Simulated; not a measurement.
# Ga3Ta, PBE: a self-consistent calculation at fixed positions

Program: an electronic-structure code (development build), plane waves with its own PAW datasets. The cell matches entry 1522508 of the Crystallography Open Database, at 0.980 times its volume per atom.

## Input

Lengths are in Å, energies in eV and positions fractional. Keys for the starting density, mixing and convergence are left out.

```yaml
crystal:
  lattice:
    - [0.0, 3.764514, 0.0]
    - [3.764514, 0.0, 0.0]
    - [1.882257, 1.882257, -4.439941]
  atoms:
    - { symbol: Ga, position: [0.5, 0.5, 0.0] }
    - { symbol: Ta, position: [0.0, 0.0, 0.0] }
    - { symbol: Ga, position: [0.75, 0.25, 0.5] }
    - { symbol: Ga, position: [0.25, 0.75, 0.5] }
kpoints:
  mp_grid: { grid: [5, 5, 4], shift: [0.0, 0.0, 0.0] }
magnetization:
  spin_polarized: false
scf:
  occupations: { method: fermi_dirac, width: 0.0164 }
  lower_state_search: "off"
hamiltonian:
  pseudopotentials: { kind: paw }
  xc: pbe
basis:
  ecutwfc: 420
```

## Result

- Free energy: -21281.9143 eV per cell, -5320.4786 eV per atom (its zero depends on the PAW datasets)
- Energy extrapolated to zero smearing: -21281.9137 eV per cell
- Valence electrons: 52
- k-points at the start of the run: 33
- Spin: not polarised

Electrons near each atom are the smooth valence density's integral over a sphere (radii in Å: Ga 1.40, Ta 1.40). The spheres may overlap, only waves up to 11 Å⁻¹ are summed, and the values aren't ionic charges.

| Atom | Electrons |
|---|---|
| Ga 1 | 12.30 |
| Ta 2 | 11.23 |
| Ga 3 | 12.22 |
| Ga 4 | 12.22 |

Long-wave Fourier components of the smooth valence density, as its integral over the cell times exp(-iG·r), in electrons:

| h k l | d, Å | Re | Im |
|---|---|---|---|
| 0 0 1 | 4.440 | -1.49 | 0.00 |
| 0 1 0 | 3.466 | -2.08 | 0.00 |
| 1 0 0 | 3.466 | -2.08 | 0.00 |
| 0 1 1 | 3.466 | -2.08 | 0.00 |
| 1 0 1 | 3.466 | -2.08 | 0.00 |
| 1 1 1 | 2.662 | -2.87 | 0.00 |
| 1 -1 0 | 2.662 | -2.87 | 0.00 |
| 0 1 -1 | 2.327 | -3.30 | 0.00 |
| 1 0 -1 | 2.327 | -3.30 | 0.00 |
| 0 1 2 | 2.327 | -3.29 | 0.00 |
| 1 0 2 | 2.327 | -3.29 | 0.00 |
| 1 1 0 | 2.283 | 27.3 | 0.00 |
| 1 -1 1 | 2.283 | 27.3 | 0.00 |
| 1 -1 -1 | 2.283 | 27.3 | 0.00 |

This state isn't known to be the ground state.
